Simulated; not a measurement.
# Pt4Eu2, a composed functional: a self-consistent calculation at fixed positions

Program: an electronic-structure code (development build), plane waves with its own PAW datasets. The cell is strained, with displaced atoms. It was generated, and needn't be a real material.

## Input

Lengths are in Å, energies in eV and positions fractional. Keys for the starting density, mixing and convergence are left out.

```yaml
crystal:
  lattice:
    - [0.053732, 3.820574, 3.922955]
    - [3.817222, 0.054652, 3.922035]
    - [3.941953, 3.944386, -0.07008]
  atoms:
    - { symbol: Pt, position: [0.629149, 0.632289, 0.613995] }
    - { symbol: Pt, position: [0.128585, 0.623329, 0.621567] }
    - { symbol: Pt, position: [0.621822, 0.633496, 0.125821] }
    - { symbol: Pt, position: [0.628486, 0.132942, 0.619813] }
    - { symbol: Eu, position: [0.014847, 0.998732, 0.984847] }
    - { symbol: Eu, position: [0.246348, 0.254967, 0.256736] }
kpoints:
  mp_grid: { grid: [4, 4, 4], shift: [0.0, 0.0, 0.5] }
magnetization:
  spin_polarized: false
scf:
  occupations: { method: fermi_dirac, width: 0.0319 }
  lower_state_search: "off"
hamiltonian:
  pseudopotentials: { kind: paw }
  xc: { exchange: b88, correlation: vwn5 }
basis:
  ecutwfc: 420
```

## Result

- Free energy: -68352.0918 eV per cell, -11392.0153 eV per atom (its zero depends on the PAW datasets)
- Energy extrapolated to zero smearing: -68352.0564 eV per cell
- Valence electrons: 106
- k-points at the start of the run: 32
- Spin: not polarised

Electrons near each atom are the smooth valence density's integral over a sphere (radii in Å: Pt 1.40, Eu 1.40). The spheres may overlap, only waves up to 11 Å⁻¹ are summed, and the values aren't ionic charges.

| Atom | Electrons |
|---|---|
| Pt 1 | 17.11 |
| Pt 2 | 17.13 |
| Pt 3 | 17.07 |
| Pt 4 | 17.13 |
| Eu 5 | 14.83 |
| Eu 6 | 14.84 |

Long-wave Fourier components of the smooth valence density, as its integral over the cell times exp(-iG·r), in electrons:

| h k l | d, Å | Re | Im |
|---|---|---|---|
| 0 0 1 | 4.612 | -9.40 | 7.41 |
| 1 1 1 | 4.505 | -7.46 | -6.68 |
| 1 0 0 | 4.418 | -7.11 | 6.28 |
| 0 1 0 | 4.417 | -7.40 | 7.90 |
| 1 1 0 | 3.957 | -0.34 | -0.90 |
| 1 0 1 | 3.852 | 0.52 | 0.26 |
| 0 1 1 | 3.849 | 1.70 | 2.05 |
| 1 1 2 | 2.788 | 17.8 | 0.12 |
| 0 1 -1 | 2.784 | 17.8 | -0.62 |
| 1 0 -1 | 2.784 | 17.6 | -2.42 |
| 2 1 1 | 2.737 | 17.5 | -1.36 |
| 1 2 1 | 2.735 | 17.5 | 0.10 |
| 1 -1 0 | 2.662 | 17.0 | 0.55 |
| 1 1 -1 | 2.408 | 19.8 | -21.3 |

A later search on this cell and these settings reached a state 2.3 meV per atom lower, so the state above isn't the ground state.
